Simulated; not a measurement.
# K2Se4Sn2B2Lu, r2SCAN: a self-consistent calculation at fixed positions

Program: an electronic-structure code (development build), plane waves with its own PAW datasets. The cell is a stack of two films. It was generated, and needn't be a real material.

## Input

Lengths are in Å, energies in eV and positions fractional. Keys for the starting density, mixing and convergence are left out.

```yaml
crystal:
  lattice:
    - [4.31257, 0.120883, -0.02752]
    - [-1.377589, 3.255697, 0.032435]
    - [-0.120242, 0.138557, 20.363205]
  atoms:
    - { symbol: K, position: [0.196599, 0.201633, 0.162348] }
    - { symbol: K, position: [0.853893, 0.547394, 0.581988] }
    - { symbol: Se, position: [0.880933, 0.559521, 0.287171] }
    - { symbol: Se, position: [0.509348, 0.867038, 0.694357] }
    - { symbol: Se, position: [0.53139, 0.841095, 0.041871] }
    - { symbol: Se, position: [0.214287, 0.22595, 0.456512] }
    - { symbol: Sn, position: [0.550642, 0.864794, 0.369391] }
    - { symbol: Sn, position: [0.198564, 0.166365, 0.780229] }
    - { symbol: B, position: [0.00535, 0.405829, 0.937389] }
    - { symbol: B, position: [0.883789, 0.873981, 0.90199] }
    - { symbol: Lu, position: [0.449213, 0.13223, 0.91751] }
kpoints:
  mp_grid: { grid: [5, 6, 1], shift: [0.5, 0.5, 0.5] }
magnetization:
  spin_polarized: false
scf:
  occupations: { method: fermi_dirac }
  lower_state_search: "off"
hamiltonian:
  pseudopotentials: { kind: paw }
  xc: r2scan
basis:
  ecutwfc: 500
```

## Result

- Free energy: -52133.7280 eV per cell, -4739.4298 eV per atom (its zero depends on the PAW datasets)
- Energy extrapolated to zero smearing: -52133.6441 eV per cell
- Valence electrons: 141
- k-points at the start of the run: 15
- Spin: not polarised

Electrons near each atom are the smooth valence density's integral over a sphere (radii in Å: K 1.40, Se 1.40, Sn 1.40, B 1.15, Lu 1.40). The spheres may overlap, only waves up to 11 Å⁻¹ are summed, and the values aren't ionic charges.

| Atom | Electrons |
|---|---|
| K 1 | 7.83 |
| K 2 | 7.84 |
| Se 3 | 15.00 |
| Se 4 | 15.02 |
| Se 5 | 14.86 |
| Se 6 | 14.94 |
| Sn 7 | 12.02 |
| Sn 8 | 12.07 |
| B 9 | 2.64 |
| B 10 | 2.74 |
| Lu 11 | 23.24 |

Long-wave Fourier components of the smooth valence density, as its integral over the cell times exp(-iG·r), in electrons:

| h k l | d, Å | Re | Im |
|---|---|---|---|
| 0 0 1 | 20.360 | 7.72 | 6.43 |
| 0 0 2 | 10.180 | 3.50 | 26.0 |
| 0 0 3 | 6.787 | 18.4 | -0.61 |
| 0 0 4 | 5.090 | 1.45 | 15.5 |
| 0 0 5 | 4.072 | -22.3 | 2.85 |
| 1 0 0 | 4.019 | -28.9 | -12.8 |
| 1 0 -1 | 3.947 | -32.4 | 12.8 |
| 1 0 1 | 3.938 | -9.62 | -19.7 |
| 1 0 -2 | 3.746 | -23.2 | 0.40 |
| 1 0 2 | 3.730 | -7.86 | -12.2 |
| 1 0 -3 | 3.467 | -6.51 | 16.8 |
| 1 0 3 | 3.449 | -43.0 | 37.2 |
| 0 0 6 | 3.393 | -19.9 | 2.21 |
| 0 1 0 | 3.293 | 23.6 | -6.58 |

This state isn't known to be the ground state.
